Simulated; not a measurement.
# KAsF6, PBE: a self-consistent calculation at fixed positions

Program: an electronic-structure code (development build), plane waves with its own PAW datasets. The cell is disordered. It was generated, and needn't be a real material.

## Input

Lengths are in Å, energies in eV and positions fractional. Keys for the starting density, mixing and convergence are left out.

```yaml
crystal:
  lattice:
    - [6.10999, 0.532795, 0.573817]
    - [-0.140816, 5.734716, 0.674188]
    - [0.566889, 0.80253, 3.793579]
  atoms:
    - { symbol: K, position: [0.303296, 0.601828, 0.283641] }
    - { symbol: As, position: [0.78035, 0.965663, 0.938918] }
    - { symbol: F, position: [0.704328, 0.203695, 0.362177] }
    - { symbol: F, position: [0.112426, 0.082356, 0.362646] }
    - { symbol: F, position: [0.798759, 0.537519, 0.22707] }
    - { symbol: F, position: [0.919105, 0.34802, 0.900531] }
    - { symbol: F, position: [0.815703, 0.68516, 0.59499] }
    - { symbol: F, position: [0.631181, 0.367482, 0.781747] }
kpoints:
  mp_grid: { grid: [3, 4, 5], shift: [0.0, 0.0, 0.5] }
magnetization:
  spin_polarized: false
scf:
  occupations: { method: fermi_dirac }
  lower_state_search: "off"
hamiltonian:
  pseudopotentials: { kind: paw }
  xc: pbe
basis:
  ecutwfc: 420
```

## Result

- Free energy: -11232.0087 eV per cell, -1404.0011 eV per atom (its zero depends on the PAW datasets)
- Energy extrapolated to zero smearing: -11231.8932 eV per cell
- Valence electrons: 66
- k-points at the start of the run: 31
- Spin: not polarised

Electrons near each atom are the smooth valence density's integral over a sphere (radii in Å: K 1.40, As 1.40, F 0.96). The spheres may overlap, only waves up to 11 Å⁻¹ are summed, and the values aren't ionic charges.

| Atom | Electrons |
|---|---|
| K 1 | 7.78 |
| As 2 | 13.13 |
| F 3 | 6.55 |
| F 4 | 6.54 |
| F 5 | 6.51 |
| F 6 | 6.50 |
| F 7 | 6.56 |
| F 8 | 6.54 |

Long-wave Fourier components of the smooth valence density, as its integral over the cell times exp(-iG·r), in electrons:

| h k l | d, Å | Re | Im |
|---|---|---|---|
| 1 0 0 | 5.962 | 9.18 | 28.1 |
| 0 1 0 | 5.486 | -2.79 | -5.28 |
| 1 -1 0 | 4.050 | 0.53 | 1.20 |
| 1 1 0 | 4.024 | 8.19 | 1.32 |
| 0 0 1 | 3.612 | 2.87 | -4.00 |
| 0 1 1 | 3.556 | 5.16 | -0.35 |
| 1 0 1 | 3.485 | -9.26 | 8.27 |
| 1 1 1 | 3.426 | -4.87 | 0.40 |
| 2 0 0 | 2.981 | -22.2 | 4.50 |
| 1 0 -1 | 2.804 | 11.4 | 8.96 |
| 1 -1 -1 | 2.782 | -4.27 | 8.82 |
| 0 2 0 | 2.743 | 6.84 | -4.10 |
| 0 1 -1 | 2.666 | 2.01 | -2.76 |
| 2 0 1 | 2.632 | -1.76 | 13.5 |

This state isn't known to be the ground state.
